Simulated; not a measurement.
# SrTiO3, a composed functional: a self-consistent calculation at fixed positions

Program: an electronic-structure code (development build), plane waves with its own PAW datasets. The cell is a known structure type with other elements put in, at an estimated volume. It was generated, and needn't be a real material.

## Input

Lengths are in Å, energies in eV and positions fractional. Keys for the starting density, mixing and convergence are left out.

```yaml
crystal:
  lattice:
    - [4.040393, 0.0, 0.0]
    - [0.0, 4.040393, 0.0]
    - [0.0, 0.0, 4.040393]
  atoms:
    - { symbol: Sr, position: [0.0, 0.0, 0.0] }
    - { symbol: Ti, position: [0.5, 0.5, 0.5], spin: 1.0 }
    - { symbol: O, position: [0.0, 0.0, 0.5] }
    - { symbol: O, position: [0.5, 0.0, 0.0] }
    - { symbol: O, position: [0.0, 0.5, 0.0] }
kpoints:
  mp_grid: { grid: [5, 5, 5], shift: [0, 0, 0] }
magnetization:
  spin_polarized: true
scf:
  occupations: { method: fermi_dirac }
hamiltonian:
  pseudopotentials: { kind: paw }
  xc:
    exchange: pbe
    correlation: pbe
    exx: { coeff: 0.399, omega: 0.109 }
basis:
  ecutwfc: 420
```

## Result

- Free energy: -7741.8260 eV per cell, -1548.3652 eV per atom (its zero depends on the PAW datasets)
- Energy extrapolated to zero smearing: -7741.8161 eV per cell
- Valence electrons: 40
- k-points at the start of the run: 10
- Spin: collinear
- Total spin moment of the cell: about 0.0 μB

Electrons near each atom are the smooth valence density's integral over a sphere (radii in Å: Sr 1.40, Ti 1.40, O 0.95). The spheres may overlap, only waves up to 11 Å⁻¹ are summed, and the values aren't ionic charges. The spin moments are the program's own, from other spheres that don't overlap.

| Atom | Electrons | Spin moment, μB |
|---|---|---|
| Sr 1 | 9.41 | -0.27 |
| Ti 2 | 10.19 | 1.81 |
| O 3 | 5.68 | -0.57 |
| O 4 | 5.68 | -0.57 |
| O 5 | 5.68 | -0.57 |

Long-wave Fourier components of the smooth valence density, as its integral over the cell times exp(-iG·r), in electrons:

| h k l | d, Å | Re | Im |
|---|---|---|---|
| 0 0 1 | 4.040 | 2.88 | 0.00 |
| 0 1 0 | 4.040 | 2.88 | 0.00 |
| 1 0 0 | 4.040 | 2.88 | 0.00 |
| 0 1 1 | 2.857 | 7.00 | 0.00 |
| 0 1 -1 | 2.857 | 7.00 | 0.00 |
| 1 0 1 | 2.857 | 7.00 | 0.00 |
| 1 0 -1 | 2.857 | 7.00 | 0.00 |
| 1 1 0 | 2.857 | 7.00 | 0.00 |
| 1 -1 0 | 2.857 | 7.00 | 0.00 |
| 1 1 1 | 2.333 | -13.6 | 0.00 |
| 1 1 -1 | 2.333 | -13.6 | 0.00 |
| 1 -1 1 | 2.333 | -13.6 | 0.00 |
| 1 -1 -1 | 2.333 | -13.6 | 0.00 |
| 0 0 2 | 2.020 | 16.8 | 0.00 |

This state isn't known to be the ground state.
